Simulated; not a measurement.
# S8Cr5K, r2SCAN: a self-consistent calculation at fixed positions

Program: an electronic-structure code (development build), plane waves with its own PAW datasets. The cell matches entry 1537445 of the Crystallography Open Database, at 1.000 times its volume per atom.

## Input

Lengths are in Å, energies in eV and positions fractional. Keys for the starting density, mixing and convergence are left out.

```yaml
crystal:
  lattice:
    - [0.0, 3.44679, 0.0]
    - [8.898459, -1.723395, 0.0]
    - [2.225195, 0.0, -8.304525]
  atoms:
    - { symbol: S, position: [0.0849, 0.1698, 0.1769] }
    - { symbol: S, position: [0.9151, 0.8302, 0.8231] }
    - { symbol: S, position: [0.239, 0.478, 0.843] }
    - { symbol: S, position: [0.761, 0.522, 0.157] }
    - { symbol: Cr, position: [0.0, 0.0, 0.0] }
    - { symbol: Cr, position: [0.3428, 0.6856, 0.9783] }
    - { symbol: Cr, position: [0.6572, 0.3144, 0.0217] }
    - { symbol: Cr, position: [0.2945, 0.589, 0.3372] }
    - { symbol: Cr, position: [0.7055, 0.411, 0.6628] }
    - { symbol: S, position: [0.5754, 0.1508, 0.8437] }
    - { symbol: S, position: [0.4246, 0.8492, 0.1563] }
    - { symbol: S, position: [0.1685, 0.337, 0.51] }
    - { symbol: S, position: [0.8315, 0.663, 0.49] }
    - { symbol: K, position: [0.5, 0.0, 0.5] }
kpoints:
  mp_grid: { grid: [5, 2, 2], shift: [0.5, 0.0, 0.0] }
magnetization:
  spin_polarized: false
scf:
  occupations: { method: fermi_dirac }
  lower_state_search: "off"
hamiltonian:
  pseudopotentials: { kind: paw }
  xc: r2scan
basis:
  ecutwfc: 500
```

## Result

- Free energy: -25710.0799 eV per cell, -1836.4343 eV per atom (its zero depends on the PAW datasets)
- Energy extrapolated to zero smearing: -25709.7503 eV per cell
- Valence electrons: 127
- k-points at the start of the run: 12
- Spin: not polarised

Electrons near each atom are the smooth valence density's integral over a sphere (radii in Å: S 1.32, Cr 1.40, K 1.40). The spheres may overlap, only waves up to 11 Å⁻¹ are summed, and the values aren't ionic charges.

| Atom | Electrons |
|---|---|
| S 1 | 5.42 |
| S 2 | 5.42 |
| S 3 | 5.44 |
| S 4 | 5.44 |
| Cr 5 | 13.52 |
| Cr 6 | 13.45 |
| Cr 7 | 13.45 |
| Cr 8 | 13.46 |
| Cr 9 | 13.46 |
| S 10 | 5.48 |
| S 11 | 5.48 |
| S 12 | 5.41 |
| S 13 | 5.41 |
| K 14 | 7.82 |

Long-wave Fourier components of the smooth valence density, as its integral over the cell times exp(-iG·r), in electrons:

| h k l | d, Å | Re | Im |
|---|---|---|---|
| 0 1 0 | 8.595 | -16.2 | 0.00 |
| 0 0 1 | 8.305 | 23.3 | 0.00 |
| 0 1 1 | 6.936 | 20.6 | 0.00 |
| 0 1 -1 | 5.323 | 2.61 | 0.00 |
| 0 2 1 | 4.298 | -28.0 | 0.00 |
| 0 2 0 | 4.298 | 8.96 | 0.00 |
| 0 1 2 | 4.187 | -2.92 | 0.00 |
| 0 0 2 | 4.152 | 25.5 | 0.00 |
| 0 2 2 | 3.468 | 16.3 | 0.00 |
| 0 2 -1 | 3.468 | 4.97 | 0.00 |
| 0 1 -2 | 3.409 | 25.7 | 0.00 |
| 1 0 0 | 3.380 | -8.69 | 0.00 |
| 1 -1 0 | 3.380 | -8.69 | 0.00 |
| 1 0 1 | 3.187 | -9.47 | 0.00 |

This state isn't known to be the ground state.
